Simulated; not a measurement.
# Ru2AlNb, PBE0: a self-consistent calculation at fixed positions

Program: an electronic-structure code (development build), plane waves with its own PAW datasets. The cell matches entry 1523383 of the Crystallography Open Database, at 0.970 times its volume per atom.

## Input

Lengths are in Å, energies in eV and positions fractional. Keys for the starting density, mixing and convergence are left out.

```yaml
crystal:
  lattice:
    - [0.0, 3.03630055, 3.03630055]
    - [3.03630055, 0.0, 3.03630055]
    - [3.03630055, 3.03630055, 0.0]
  atoms:
    - { symbol: Ru, position: [0.25, 0.25, 0.25] }
    - { symbol: Ru, position: [0.75, 0.75, 0.75] }
    - { symbol: Al, position: [0.0, 0.0, 0.0] }
    - { symbol: Nb, position: [0.5, 0.5, 0.5] }
kpoints:
  mp_grid: { grid: [3, 3, 3], shift: [0, 0, 0] }
magnetization:
  spin_polarized: false
scf:
  occupations: { method: fermi_dirac }
hamiltonian:
  pseudopotentials: { kind: paw }
  xc: pbe0
basis:
  ecutwfc: 420
```

## Result

The hybrid ran on the mesh above. Its free energy and density were then corrected to a 5×5×5 mesh, by adding the change that a PBE run showed between the two meshes.

- Free energy: -16855.3103 eV per cell, -4213.8276 eV per atom (its zero depends on the PAW datasets)
- Valence electrons: 48
- k-points at the start of the run: 4
- Spin: not polarised

Electrons near each atom are the smooth valence density's integral over a sphere (radii in Å: Ru 1.40, Al 1.40, Nb 1.40). The spheres may overlap, only waves up to 11 Å⁻¹ are summed, and the values aren't ionic charges.

| Atom | Electrons |
|---|---|
| Ru 1 | 15.52 |
| Ru 2 | 15.52 |
| Al 3 | 2.65 |
| Nb 4 | 11.61 |

Long-wave Fourier components of the smooth valence density, as its integral over the cell times exp(-iG·r), in electrons:

| h k l | d, Å | Re | Im |
|---|---|---|---|
| 0 0 1 | 3.506 | -6.94 | 0.00 |
| 0 1 0 | 3.506 | -6.94 | 0.00 |
| 1 0 0 | 3.506 | -6.94 | 0.00 |
| 1 1 1 | 3.506 | -6.94 | 0.00 |
| 0 1 1 | 3.036 | -12.2 | 0.00 |
| 1 0 1 | 3.036 | -12.2 | 0.00 |
| 1 1 0 | 3.036 | -12.2 | 0.00 |
| 0 1 -1 | 2.147 | 16.9 | 0.00 |
| 1 0 -1 | 2.147 | 16.9 | 0.00 |
| 1 1 2 | 2.147 | 16.9 | 0.00 |
| 1 -1 0 | 2.147 | 16.9 | 0.00 |
| 1 2 1 | 2.147 | 16.9 | 0.00 |
| 2 1 1 | 2.147 | 16.9 | 0.00 |
| 0 1 2 | 1.831 | -3.20 | 0.00 |

This state isn't known to be the ground state.
